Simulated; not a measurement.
# F6TiAg, a composed functional +U: a self-consistent calculation at fixed positions

Program: an electronic-structure code (development build), plane waves with its own PAW datasets. The cell is a slab in vacuum. It was generated, and needn't be a real material.

## Input

Lengths are in Å, energies in eV and positions fractional. Keys for the starting density, mixing and convergence are left out.

```yaml
crystal:
  lattice:
    - [5.190744, 0.0, 0.0]
    - [-2.350173, -4.486286, 0.0]
    - [0.0, 0.0, 13.341166]
  atoms:
    - { symbol: F, position: [0.908033, 0.373381, 0.214418] }
    - { symbol: F, position: [0.328556, 0.374341, 0.057984] }
    - { symbol: Ti, position: [0.634963, 0.396016, 0.138698] }
    - { symbol: F, position: [0.327913, 0.070687, 0.215946] }
    - { symbol: F, position: [0.908026, 0.688031, 0.054886] }
    - { symbol: F, position: [0.585403, 0.641712, 0.21992] }
    - { symbol: F, position: [0.666339, 0.111589, 0.051106] }
    - { symbol: Ag, position: [0.287632, 0.71134, 0.317163] }
kpoints:
  mp_grid: { grid: [4, 4, 1], shift: [0.5, 0.5, 0.0] }
magnetization:
  spin_polarized: true
scf:
  occupations: { method: fermi_dirac }
hamiltonian:
  pseudopotentials: { kind: paw }
  xc: { exchange: r2scan, correlation: pbe }
  hubbard: { projectors: atomic, sites: [{ species: Ti, l: d, u_eff: 4.39 }] }
basis:
  ecutwfc: 500
```

## Result

- Free energy: -14962.5811 eV per cell, -1870.3226 eV per atom (its zero depends on the PAW datasets)
- Energy extrapolated to zero smearing: -14962.5012 eV per cell
- Valence electrons: 73
- k-points at the start of the run: 8
- Spin: collinear
- Total spin moment of the cell: about 1.0 μB

Electrons near each atom are the smooth valence density's integral over a sphere (radii in Å: F 0.96, Ti 1.40, Ag 1.40). The spheres may overlap, only waves up to 11 Å⁻¹ are summed, and the values aren't ionic charges. The spin moments are the program's own, from other spheres that don't overlap.

| Atom | Electrons | Spin moment, μB |
|---|---|---|
| F 1 | 6.80 | 0.01 |
| F 2 | 6.65 | 0.24 |
| Ti 3 | 12.54 | -0.04 |
| F 4 | 6.74 | 0.07 |
| F 5 | 6.66 | 0.21 |
| F 6 | 6.83 | 0.02 |
| F 7 | 6.61 | 0.33 |
| Ag 8 | 17.78 | 0.10 |

Eigenvalues of the Hubbard occupation matrices (spin up; spin down):

- Ti 3 3d: 0.22 0.23 0.25 0.42 0.44; 0.24 0.25 0.27 0.43 0.45

Long-wave Fourier components of the smooth valence density, as the integral over the cell of the density times exp(-iG·r), in electrons:

| h k l | d, Å | Re | Im |
|---|---|---|---|
| 0 0 1 | 13.341 | 24.1 | -53.0 |
| 0 0 2 | 6.671 | -16.1 | -18.3 |
| 1 0 0 | 4.598 | -13.5 | -3.98 |
| 0 1 0 | 4.486 | -15.4 | 4.55 |
| 0 0 3 | 4.447 | 5.71 | -0.40 |
| 1 -1 0 | 4.386 | -12.2 | -6.71 |
| 1 0 1 | 4.347 | -10.1 | 24.7 |
| 1 0 -1 | 4.347 | 3.08 | 2.64 |
| 0 1 1 | 4.252 | 1.01 | -0.53 |
| 0 1 -1 | 4.252 | -11.5 | -24.6 |
| 1 -1 1 | 4.166 | 3.04 | 0.48 |
| 1 -1 -1 | 4.166 | 10.3 | -22.6 |
| 1 0 2 | 3.786 | 23.9 | 14.1 |
| 1 0 -2 | 3.786 | -13.1 | 5.89 |

This state isn't known to be the ground state.
